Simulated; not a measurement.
# Cu2Te2, PBE +U: a self-consistent calculation at fixed positions

Program: an electronic-structure code (development build), plane waves with its own PAW datasets. The cell is a known structure type with other elements put in, at an estimated volume. It was generated, and needn't be a real material.

## Input

Lengths are in Å, energies in eV and positions fractional. Keys for the starting density, mixing and convergence are left out.

```yaml
crystal:
  lattice:
    - [3.03835579, 3.03835579, 0.0]
    - [-3.03835579, 3.03835579, 0.0]
    - [0.0, 0.0, 6.07671158]
  atoms:
    - { symbol: Cu, position: [0.0, 0.0, 0.0], spin: 1.0 }
    - { symbol: Cu, position: [0.5, 0.5, 0.5], spin: 1.0 }
    - { symbol: Te, position: [0.5, 0.0, 0.25] }
    - { symbol: Te, position: [0.0, 0.5, 0.75] }
kpoints:
  mp_grid: { grid: [4, 4, 3], shift: [0.5, 0.5, 0.0] }
magnetization:
  spin_polarized: true
scf:
  occupations: { method: gaussian, width: 0.0464 }
hamiltonian:
  pseudopotentials: { kind: paw }
  xc: pbe
  hubbard:
    projectors: all-electron-ortho-atomic
    sites: [{ species: Cu, l: d, u_eff: 2.1 }]
basis:
  ecutwfc: 420
```

## Result

- Free energy: -27209.6352 eV per cell, -6802.4088 eV per atom (its zero depends on the PAW datasets)
- Energy extrapolated to zero smearing: -27209.6330 eV per cell
- Valence electrons: 70
- k-points at the start of the run: 6
- Spin: collinear, with every site's spin moment under 0.01 μB

Electrons near each atom are the smooth valence density's integral over a sphere (radii in Å: Cu 1.40, Te 1.40). The spheres may overlap, only waves up to 11 Å⁻¹ are summed, and the values aren't ionic charges.

| Atom | Electrons |
|---|---|
| Cu 1 | 18.41 |
| Cu 2 | 18.41 |
| Te 3 | 14.11 |
| Te 4 | 14.11 |

Long-wave Fourier components of the smooth valence density, as its integral over the cell times exp(-iG·r), in electrons:

| h k l | d, Å | Re | Im |
|---|---|---|---|
| 0 1 1 | 3.508 | 31.0 | -21.1 |
| 0 1 -1 | 3.508 | 31.0 | 21.1 |
| 1 0 1 | 3.508 | 31.0 | 21.1 |
| 1 0 -1 | 3.508 | 31.0 | -21.1 |
| 0 0 2 | 3.038 | 10.3 | 0.00 |
| 1 1 0 | 3.038 | 10.4 | 0.00 |
| 1 -1 0 | 3.038 | 10.4 | 0.00 |
| 0 2 0 | 2.148 | 37.1 | 0.00 |
| 1 1 2 | 2.148 | 37.2 | 0.00 |
| 1 1 -2 | 2.148 | 37.2 | 0.00 |
| 1 -1 2 | 2.148 | 37.2 | 0.00 |
| 1 -1 -2 | 2.148 | 37.2 | 0.00 |
| 2 0 0 | 2.148 | 37.1 | 0.00 |
| 1 2 1 | 1.832 | 21.1 | 10.5 |

This state isn't known to be the ground state.
